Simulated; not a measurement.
# Y2Ge2Be2, r2SCAN: a self-consistent calculation at fixed positions

Program: an electronic-structure code (development build), plane waves with its own PAW datasets. The cell is a known structure type with other elements put in, at an estimated volume, with no exact symmetry. It was generated, and needn't be a real material.

## Input

Lengths are in Å, energies in eV and positions fractional. Keys for the starting density, mixing and convergence are left out.

```yaml
crystal:
  lattice:
    - [3.87177245, 0.01639576, 0.0036335]
    - [1.9147561, -4.87873238, -0.06441638]
    - [-0.00517148, -0.07314345, -5.46908993]
  atoms:
    - { symbol: "Y", position: [0.299888, 0.39982, 0.756915] }
    - { symbol: "Y", position: [0.705471, 0.592537, 0.263617] }
    - { symbol: Ge, position: [0.576106, 0.805709, 0.743738] }
    - { symbol: Ge, position: [0.382312, 0.216984, 0.260521] }
    - { symbol: Be, position: [0.992958, 0.992957, 0.015601] }
    - { symbol: Be, position: [0.006447, 0.002109, 0.482456] }
kpoints:
  mp_grid: { grid: [5, 4, 4], shift: [0.5, 0.0, 0.0] }
magnetization:
  spin_polarized: false
scf:
  occupations: { method: fermi_dirac }
  lower_state_search: "off"
hamiltonian:
  pseudopotentials: { kind: paw }
  xc: r2scan
basis:
  ecutwfc: 500
```

## Result

- Free energy: -16513.9230 eV per cell, -2752.3205 eV per atom (its zero depends on the PAW datasets)
- Energy extrapolated to zero smearing: -16513.8822 eV per cell
- Valence electrons: 54
- k-points at the start of the run: 42
- Spin: not polarised

Electrons near each atom are the smooth valence density's integral over a sphere (radii in Å: Y 1.40, Ge 1.40, Be 1.31). The spheres may overlap, only waves up to 11 Å⁻¹ are summed, and the values aren't ionic charges.

| Atom | Electrons |
|---|---|
| Y 1 | 9.00 |
| Y 2 | 9.08 |
| Ge 3 | 13.20 |
| Ge 4 | 13.28 |
| Be 5 | 1.66 |
| Be 6 | 1.77 |

Long-wave Fourier components of the smooth valence density, as its integral over the cell times exp(-iG·r), in electrons:

| h k l | d, Å | Re | Im |
|---|---|---|---|
| 0 0 1 | 5.468 | -1.66 | -0.27 |
| 0 1 0 | 4.886 | -4.11 | -0.73 |
| 0 1 1 | 3.693 | -13.4 | 1.36 |
| 1 0 0 | 3.610 | -19.4 | -2.25 |
| 0 1 -1 | 3.595 | 13.2 | -1.59 |
| 1 1 0 | 3.589 | -18.7 | -1.00 |
| 1 0 -1 | 3.029 | 1.84 | 1.45 |
| 1 1 1 | 3.012 | 3.15 | 1.13 |
| 1 0 1 | 2.997 | -0.20 | -2.12 |
| 1 1 -1 | 2.989 | -1.49 | 0.11 |
| 0 0 2 | 2.734 | -26.7 | 1.70 |
| 1 -1 0 | 2.503 | 12.6 | 0.87 |
| 1 2 0 | 2.482 | 13.8 | 0.18 |
| 0 2 0 | 2.443 | -11.1 | 2.20 |

This state isn't known to be the ground state.
